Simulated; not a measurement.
# K2Dy2S4, PBE +U: a self-consistent calculation at fixed positions

Program: an electronic-structure code (development build), plane waves with its own PAW datasets. The cell matches entry 2020012 of the Crystallography Open Database, at 0.976 times its volume per atom.

## Input

Lengths are in Å, energies in eV and positions fractional. Keys for the starting density, mixing and convergence are left out.

```yaml
crystal:
  lattice:
    - [1.99964736, -1.15450309, 14.47676238]
    - [-1.99964736, 1.15449317, 7.23838119]
    - [1.99964736, 3.46348942, 0.0]
  atoms:
    - { symbol: K, position: [0.0, 0.0, 0.0], spin: 0.0 }
    - { symbol: K, position: [0.5, 0.0, 0.5], spin: 0.0 }
    - { symbol: Dy, position: [0.0, 0.5, 0.5], spin: 5.0 }
    - { symbol: Dy, position: [0.5, 0.5, 0.0], spin: -5.0 }
    - { symbol: S, position: [0.2345, 0.2345, 0.0], spin: 0.0 }
    - { symbol: S, position: [0.7345, 0.2345, 0.5], spin: 0.0 }
    - { symbol: S, position: [0.2655, 0.7655, 0.5], spin: 0.0 }
    - { symbol: S, position: [0.7655, 0.7655, 0.0], spin: 0.0 }
kpoints:
  mp_grid: { grid: [3, 5, 5], shift: [0.0, 0.0, 0.0] }
magnetization:
  spin_polarized: true
scf:
  occupations: { method: methfessel_paxton, width: 0.0998 }
hamiltonian:
  pseudopotentials: { kind: paw }
  xc: pbe
  hubbard: { projectors: atomic, sites: [{ species: Dy, l: f, u_eff: 6.78 }] }
basis:
  ecutwfc: 420
```

## Result

- Free energy: -27908.1666 eV per cell, -3488.5208 eV per atom (its zero depends on the PAW datasets)
- Energy extrapolated to zero smearing: -27908.1666 eV per cell
- Valence electrons: 82
- k-points at the start of the run: 38 (the crystal's symmetry wasn't imposed)
- Spin: collinear
- Total spin moment of the cell: about 0.0 μB

Electrons near each atom are the smooth valence density's integral over a sphere (radii in Å: K 1.40, Dy 1.40, S 1.32). The spheres may overlap, only waves up to 11 Å⁻¹ are summed, and the values aren't ionic charges. The spin moments are the program's own, from other spheres that don't overlap.

| Atom | Electrons | Spin moment, μB |
|---|---|---|
| K 1 | 7.88 | 0.00 |
| K 2 | 7.88 | 0.00 |
| Dy 3 | 17.69 | 5.00 |
| Dy 4 | 17.69 | -5.00 |
| S 5 | 5.42 | -0.01 |
| S 6 | 5.42 | 0.01 |
| S 7 | 5.42 | 0.01 |
| S 8 | 5.42 | -0.01 |

Long-wave Fourier components of the smooth valence density, as its integral over the cell times exp(-iG·r), in electrons:

| h k l | d, Å | Re | Im |
|---|---|---|---|
| 2 1 0 | 7.238 | -26.4 | 0.00 |
| 4 2 0 | 3.619 | 27.9 | 0.00 |
| 0 1 0 | 3.420 | -14.5 | 0.00 |
| 1 0 1 | 3.420 | -14.5 | 0.00 |
| 1 0 -1 | 3.420 | -14.5 | 0.00 |
| 2 0 0 | 3.300 | 25.2 | 0.00 |
| 1 1 -1 | 3.300 | 25.2 | 0.00 |
| 1 1 1 | 3.300 | 25.2 | 0.00 |
| 3 1 -1 | 2.920 | 43.9 | 0.00 |
| 2 2 0 | 2.920 | 43.9 | 0.00 |
| 3 1 1 | 2.920 | 43.9 | 0.00 |
| 4 1 0 | 2.708 | -9.80 | 0.00 |
| 3 2 -1 | 2.708 | -9.84 | 0.00 |
| 3 2 1 | 2.708 | -9.80 | 0.00 |

This state isn't known to be the ground state. An open f shell has many self-consistent states, and a run often ends in a higher one.
